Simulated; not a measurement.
# Ta, r2SCAN: a self-consistent calculation at fixed positions

Program: an electronic-structure code (development build), plane waves with its own PAW datasets. The system is an isolated atom, molecule or cluster in a periodic box.

## Input

Lengths are in Å, energies in eV and positions fractional. Keys for the starting density, mixing and convergence are left out.

```yaml
crystal:
  lattice:
    - [10.775078, 0.0, 0.0]
    - [0.0, 10.588353, 0.0]
    - [0.0, 0.0, 11.074221]
  atoms:
    - { symbol: Ta, position: [0.5, 0.5, 0.5], spin: 3.0 }
kpoints:
  mp_grid: { grid: [1, 1, 1], shift: [0.0, 0.0, 0.0] }
magnetization:
  spin_polarized: true
scf:
  occupations: { method: gaussian, width: 0.0106 }
hamiltonian:
  pseudopotentials: { kind: paw }
  xc: r2scan
basis:
  ecutwfc: 500
```

## Result

- Free energy: -9936.3656 eV per cell, -9936.3656 eV per atom (its zero depends on the PAW datasets)
- Energy extrapolated to zero smearing: -9936.3656 eV per cell
- Valence electrons: 13
- k-points at the start of the run: 1 (the crystal's symmetry wasn't imposed)
- Spin: collinear
- Total spin moment of the cell: about 3.0 μB

Electrons near each atom are the smooth valence density's integral over a sphere (radii in Å: Ta 1.40). The spheres may overlap, only waves up to 11 Å⁻¹ are summed, and the values aren't ionic charges. The spin moments are the program's own, from other spheres that don't overlap.

| Atom | Electrons | Spin moment, μB |
|---|---|---|
| Ta 1 | 10.73 | 3.00 |

Long-wave Fourier components of the smooth valence density, as its integral over the cell times exp(-iG·r), in electrons:

| h k l | d, Å | Re | Im |
|---|---|---|---|
| 0 0 1 | 11.074 | -12.2 | 0.00 |
| 1 0 0 | 10.775 | -12.1 | 0.00 |
| 0 1 0 | 10.588 | -12.1 | 0.00 |
| 1 0 1 | 7.723 | 11.4 | 0.00 |
| 1 0 -1 | 7.723 | 11.4 | 0.00 |
| 0 1 1 | 7.653 | 11.4 | 0.00 |
| 0 1 -1 | 7.653 | 11.4 | 0.00 |
| 1 1 0 | 7.552 | 11.3 | 0.00 |
| 1 -1 0 | 7.552 | 11.3 | 0.00 |
| 1 1 1 | 6.239 | -10.7 | 0.00 |
| 1 1 -1 | 6.239 | -10.7 | 0.00 |
| 1 -1 1 | 6.239 | -10.7 | 0.00 |
| 1 -1 -1 | 6.239 | -10.7 | 0.00 |
| 0 0 2 | 5.537 | 10.2 | 0.00 |

This state isn't known to be the ground state.
